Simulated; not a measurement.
# Ru8Se15Te, a composed functional: a self-consistent calculation at fixed positions

Program: an electronic-structure code (development build), plane waves with its own PAW datasets. The cell is a crystal's, with a point defect. It was generated, and needn't be a real material.

## Input

Lengths are in Å, energies in eV and positions fractional. Keys for the starting density, mixing and convergence are left out.

```yaml
crystal:
  lattice:
    - [5.668071, 0.013196, -6.045632]
    - [0.014293, 6.352693, -0.000473]
    - [5.657495, 0.012294, 6.035732]
  atoms:
    - { symbol: Ru, position: [0.004884, 0.00196, 0.976938] }
    - { symbol: Ru, position: [0.509476, 0.05676, 0.493327] }
    - { symbol: Ru, position: [0.228258, 0.983004, 0.729749] }
    - { symbol: Ru, position: [0.735488, 0.978098, 0.251161] }
    - { symbol: Ru, position: [0.133709, 0.505794, 0.374521] }
    - { symbol: Ru, position: [0.635329, 0.508807, 0.889771] }
    - { symbol: Ru, position: [0.392156, 0.515109, 0.128476] }
    - { symbol: Ru, position: [0.86844, 0.484241, 0.629237] }
    - { symbol: Se, position: [0.083373, 0.357866, 0.09543] }
    - { symbol: Se, position: [0.591079, 0.38009, 0.576294] }
    - { symbol: Se, position: [0.319889, 0.36721, 0.841492] }
    - { symbol: Se, position: [0.849542, 0.357861, 0.343282] }
    - { symbol: Se, position: [0.384478, 0.624686, 0.384178] }
    - { symbol: Se, position: [0.161526, 0.663806, 0.670978] }
    - { symbol: Se, position: [0.890108, 0.643505, 0.914209] }
    - { symbol: Se, position: [0.687695, 0.635341, 0.161464] }
    - { symbol: Se, position: [0.232934, 0.104576, 0.470528] }
    - { symbol: Se, position: [0.699758, 0.116435, 0.962108] }
    - { symbol: Se, position: [0.458444, 0.109834, 0.210976] }
    - { symbol: Se, position: [0.959475, 0.169173, 0.717039] }
    - { symbol: Se, position: [0.023695, 0.81615, 0.278149] }
    - { symbol: Te, position: [0.519609, 0.859977, 0.781768] }
    - { symbol: Se, position: [0.270507, 0.85746, 0.028675] }
    - { symbol: Se, position: [0.777235, 0.875177, 0.533456] }
kpoints:
  mp_grid: { grid: [2, 3, 2], shift: [0.5, 0.5, 0.5] }
magnetization:
  spin_polarized: false
scf:
  occupations: { method: fermi_dirac }
  lower_state_search: "off"
hamiltonian:
  pseudopotentials: { kind: paw }
  xc: { exchange: r2scan, correlation: pbesol }
basis:
  ecutwfc: 500
```

## Result

- Free energy: -136449.9649 eV per cell, -5685.4152 eV per atom (its zero depends on the PAW datasets)
- Energy extrapolated to zero smearing: -136449.6424 eV per cell
- Valence electrons: 384
- k-points at the start of the run: 6
- Spin: not polarised

Electrons near each atom are the smooth valence density's integral over a sphere (radii in Å: Ru 1.40, Se 1.40, Te 1.40). The spheres may overlap, only waves up to 11 Å⁻¹ are summed, and the values aren't ionic charges.

| Atom | Electrons |
|---|---|
| Ru 1 | 15.28 |
| Ru 2 | 15.57 |
| Ru 3 | 15.73 |
| Ru 4 | 15.37 |
| Ru 5 | 15.51 |
| Ru 6 | 15.39 |
| Ru 7 | 15.32 |
| Ru 8 | 15.40 |
| Se 9 | 15.07 |
| Se 10 | 15.31 |
| Se 11 | 15.05 |
| Se 12 | 15.15 |
| Se 13 | 15.54 |
| Se 14 | 15.40 |
| Se 15 | 15.31 |
| Se 16 | 15.35 |
| Se 17 | 15.39 |
| Se 18 | 15.18 |
| Se 19 | 15.23 |
| Se 20 | 15.40 |
| Se 21 | 15.23 |
| Te 22 | 14.29 |
| Se 23 | 15.24 |
| Se 24 | 15.17 |

Long-wave Fourier components of the smooth valence density, as its integral over the cell times exp(-iG·r), in electrons:

| h k l | d, Å | Re | Im |
|---|---|---|---|
| 1 0 0 | 8.270 | 2.58 | 0.80 |
| 0 0 1 | 8.255 | 0.94 | -2.02 |
| 0 1 0 | 6.353 | -1.21 | 6.25 |
| 1 0 -1 | 6.041 | 0.85 | -4.02 |
| 1 0 1 | 5.663 | 3.89 | 9.22 |
| 1 1 0 | 5.046 | -1.36 | 1.04 |
| 0 1 1 | 5.042 | 3.73 | 13.6 |
| 1 -1 0 | 5.030 | -8.31 | -7.24 |
| 0 1 -1 | 5.027 | -7.63 | 3.29 |
| 1 1 -1 | 4.378 | -13.0 | -16.1 |
| 1 -1 -1 | 4.377 | 6.53 | 2.48 |
| 1 1 1 | 4.237 | 41.8 | 4.89 |
| 1 -1 1 | 4.218 | 43.9 | 8.23 |
| 2 0 0 | 4.135 | -13.5 | -0.53 |

This state isn't known to be the ground state.
